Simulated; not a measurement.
# Cu2Sc2O4, PBE +U: a self-consistent calculation at fixed positions

Program: an electronic-structure code (development build), plane waves with its own PAW datasets. The cell matches entry 4000168 of the Crystallography Open Database, at 0.968 times its volume per atom.

## Input

Lengths are in Å, energies in eV and positions fractional. Keys for the starting density, mixing and convergence are left out.

```yaml
crystal:
  lattice:
    - [3.21214016, 0.0, 0.0]
    - [-1.60607008, 2.78179726, 0.0]
    - [0.0, 0.0, 11.31252613]
  atoms:
    - { symbol: Cu, position: [0.3333, 0.6667, 0.25] }
    - { symbol: Cu, position: [0.6666, 0.3333, 0.75] }
    - { symbol: Sc, position: [0.0, 0.0, 0.0] }
    - { symbol: Sc, position: [0.0, 0.0, 0.5] }
    - { symbol: O, position: [0.3333, 0.6667, 0.09] }
    - { symbol: O, position: [0.6666, 0.3333, 0.59] }
    - { symbol: O, position: [0.3333, 0.6667, 0.41] }
    - { symbol: O, position: [0.6667, 0.3334, 0.91] }
kpoints:
  mp_grid: { grid: [6, 6, 2], shift: [0.0, 0.0, 0.5] }
magnetization:
  spin_polarized: true
scf:
  occupations: { method: fermi_dirac }
hamiltonian:
  pseudopotentials: { kind: paw }
  xc: pbe
  hubbard:
    projectors: all-electron-ortho-atomic
    sites:
      - { species: Cu, l: d, u_eff: 5.64 }
      - { species: O, l: p, u_eff: 2.08 }
total_charge: -2
basis:
  ecutwfc: 420
```

## Result

- Free energy: -19771.7315 eV per cell, -2471.4664 eV per atom (its zero depends on the PAW datasets)
- Energy extrapolated to zero smearing: -19771.6453 eV per cell
- Valence electrons: 86
- k-points at the start of the run: 36
- Spin: collinear, with every site's spin moment under 0.01 μB

Electrons near each atom are the smooth valence density's integral over a sphere (radii in Å: Cu 1.40, Sc 1.40, O 0.95). The spheres may overlap, only waves up to 11 Å⁻¹ are summed, and the values aren't ionic charges.

| Atom | Electrons |
|---|---|
| Cu 1 | 19.37 |
| Cu 2 | 19.37 |
| Sc 3 | 10.26 |
| Sc 4 | 10.26 |
| O 5 | 5.88 |
| O 6 | 5.88 |
| O 7 | 5.88 |
| O 8 | 5.88 |

Long-wave Fourier components of the smooth valence density, as its integral over the cell times exp(-iG·r), in electrons:

| h k l | d, Å | Re | Im |
|---|---|---|---|
| 0 0 2 | 5.656 | -7.33 | 0.00 |
| 0 0 4 | 2.828 | 29.8 | 0.00 |
| 0 1 0 | 2.782 | -10.7 | 0.00 |
| 1 0 0 | 2.782 | -10.7 | -0.01 |
| 1 -1 0 | 2.782 | -10.7 | -0.01 |
| 0 1 1 | 2.701 | 31.8 | 0.00 |
| 0 1 -1 | 2.701 | -31.8 | 0.00 |
| 1 0 1 | 2.701 | -31.8 | -0.01 |
| 1 0 -1 | 2.701 | 31.8 | 0.01 |
| 1 -1 1 | 2.701 | 31.8 | 0.01 |
| 1 -1 -1 | 2.701 | -31.8 | -0.01 |
| 0 1 2 | 2.496 | 20.6 | 0.00 |
| 0 1 -2 | 2.496 | 20.6 | 0.00 |
| 1 0 2 | 2.496 | 20.6 | 0.01 |

This state isn't known to be the ground state.
